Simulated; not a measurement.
# Al4Ni4, r2SCAN: a self-consistent calculation at fixed positions

Program: an electronic-structure code (development build), plane waves with its own PAW datasets. The cell is strained, with displaced atoms. It was generated, and needn't be a real material.

## Input

Lengths are in Å, energies in eV and positions fractional. Keys for the starting density, mixing and convergence are left out.

```yaml
crystal:
  lattice:
    - [5.959209, 2.837275, -0.025906]
    - [-0.095587, 5.865724, 0.004309]
    - [-0.01403, 0.002154, 2.969736]
  atoms:
    - { symbol: Al, position: [0.989044, 0.021642, 0.036391], spin: 0.0 }
    - { symbol: Al, position: [0.996615, 0.495726, 0.999218], spin: 0.0 }
    - { symbol: Al, position: [0.502412, 0.230162, 0.99142], spin: 0.0 }
    - { symbol: Al, position: [0.505076, 0.726981, 0.024344], spin: 0.0 }
    - { symbol: Ni, position: [0.263074, 0.071414, 0.567774], spin: 2.0 }
    - { symbol: Ni, position: [0.233928, 0.655081, 0.474096], spin: 2.0 }
    - { symbol: Ni, position: [0.750288, 0.361221, 0.464545], spin: 2.0 }
    - { symbol: Ni, position: [0.772485, 0.877064, 0.480029], spin: 2.0 }
kpoints:
  mp_grid: { grid: [3, 4, 6], shift: [0.5, 0.5, 0.0] }
magnetization:
  spin_polarized: true
scf:
  occupations: { method: methfessel_paxton, width: 0.0808 }
hamiltonian:
  pseudopotentials: { kind: paw }
  xc: r2scan
basis:
  ecutwfc: 500
```

## Result

- Free energy: -25547.0001 eV per cell, -3193.3750 eV per atom (its zero depends on the PAW datasets)
- Energy extrapolated to zero smearing: -25546.9997 eV per cell
- Valence electrons: 84
- k-points at the start of the run: 36
- Spin: collinear, with every site's spin moment under 0.01 μB

Electrons near each atom are the smooth valence density's integral over a sphere (radii in Å: Al 1.40, Ni 1.38). The spheres may overlap, only waves up to 11 Å⁻¹ are summed, and the values aren't ionic charges.

| Atom | Electrons |
|---|---|
| Al 1 | 2.56 |
| Al 2 | 2.25 |
| Al 3 | 2.24 |
| Al 4 | 2.37 |
| Ni 5 | 17.86 |
| Ni 6 | 17.80 |
| Ni 7 | 17.91 |
| Ni 8 | 17.82 |

Long-wave Fourier components of the smooth valence density, as its integral over the cell times exp(-iG·r), in electrons:

| h k l | d, Å | Re | Im |
|---|---|---|---|
| 1 0 0 | 6.004 | 2.71 | 0.25 |
| 0 1 0 | 5.337 | 6.74 | 5.05 |
| 1 1 0 | 5.203 | 7.13 | -1.15 |
| 1 -1 0 | 3.357 | -7.16 | -6.88 |
| 2 1 0 | 3.257 | -4.80 | 2.39 |
| 2 0 0 | 3.002 | -51.7 | 3.45 |
| 0 0 1 | 2.970 | -50.7 | -1.51 |
| 1 2 0 | 2.932 | -49.1 | -3.72 |
| 1 0 -1 | 2.672 | -9.86 | 0.10 |
| 0 2 0 | 2.669 | 1.43 | 3.32 |
| 1 0 1 | 2.652 | 5.57 | -1.76 |
| 2 2 0 | 2.602 | -5.66 | -1.16 |
| 0 1 1 | 2.601 | -1.43 | 1.85 |
| 0 1 -1 | 2.589 | -7.37 | -11.2 |

This state isn't known to be the ground state.
